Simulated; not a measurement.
# Cl8Pa2, r2SCAN: a self-consistent calculation at fixed positions

Program: an electronic-structure code (development build), plane waves with its own PAW datasets. The cell is disordered. It was generated, and needn't be a real material.

## Input

Lengths are in Å, energies in eV and positions fractional. Keys for the starting density, mixing and convergence are left out.

```yaml
crystal:
  lattice:
    - [7.798504, 0.980538, -0.055317]
    - [0.673575, 6.223479, -0.727359]
    - [-0.803244, -0.130396, 6.23324]
  atoms:
    - { symbol: Cl, position: [0.3764, 0.108059, 0.802473] }
    - { symbol: Cl, position: [0.281545, 0.843341, 0.056611] }
    - { symbol: Cl, position: [0.083986, 0.389918, 0.322194] }
    - { symbol: Cl, position: [0.718362, 0.735785, 0.769912] }
    - { symbol: Cl, position: [0.442361, 0.530466, 0.74528] }
    - { symbol: Cl, position: [0.506022, 0.915697, 0.423856] }
    - { symbol: Cl, position: [0.085935, 0.629014, 0.725522] }
    - { symbol: Cl, position: [0.974203, 0.944005, 0.250758] }
    - { symbol: Pa, position: [0.585721, 0.367142, 0.245701] }
    - { symbol: Pa, position: [0.927146, 0.181699, 0.778223] }
kpoints:
  mp_grid: { grid: [3, 3, 3], shift: [0.5, 0.0, 0.5] }
magnetization:
  spin_polarized: false
scf:
  occupations: { method: fermi_dirac }
  lower_state_search: "off"
hamiltonian:
  pseudopotentials: { kind: paw }
  xc: r2scan
basis:
  ecutwfc: 500
```

## Result

- Free energy: -35985.1543 eV per cell, -3598.5154 eV per atom (its zero depends on the PAW datasets)
- Energy extrapolated to zero smearing: -35984.8261 eV per cell
- Valence electrons: 82
- k-points at the start of the run: 14
- Spin: not polarised

Electrons near each atom are the smooth valence density's integral over a sphere (radii in Å: Cl 1.28, Pa 1.40). The spheres may overlap, only waves up to 11 Å⁻¹ are summed, and the values aren't ionic charges.

| Atom | Electrons |
|---|---|
| Cl 1 | 6.12 |
| Cl 2 | 6.09 |
| Cl 3 | 6.10 |
| Cl 4 | 6.10 |
| Cl 5 | 6.09 |
| Cl 6 | 6.11 |
| Cl 7 | 6.09 |
| Cl 8 | 6.09 |
| Pa 9 | 9.38 |
| Pa 10 | 9.36 |

Long-wave Fourier components of the smooth valence density, as its integral over the cell times exp(-iG·r), in electrons:

| h k l | d, Å | Re | Im |
|---|---|---|---|
| 1 0 0 | 7.606 | -1.60 | -1.87 |
| 0 0 1 | 6.181 | 1.17 | 7.04 |
| 0 1 0 | 6.087 | 1.25 | -1.66 |
| 1 1 0 | 5.344 | 6.51 | -3.40 |
| 1 0 -1 | 5.067 | 0.61 | -5.53 |
| 0 1 -1 | 4.628 | 6.93 | 2.27 |
| 1 0 1 | 4.566 | 1.07 | -1.49 |
| 1 1 -1 | 4.463 | 6.23 | 3.52 |
| 1 -1 0 | 4.322 | -0.69 | 1.52 |
| 0 1 1 | 4.095 | -1.20 | -0.89 |
| 2 0 0 | 3.803 | 15.2 | 0.15 |
| 1 1 1 | 3.722 | 9.21 | -7.86 |
| 2 1 0 | 3.589 | 1.95 | 5.58 |
| 1 -1 1 | 3.586 | -4.77 | -3.43 |

This state isn't known to be the ground state.
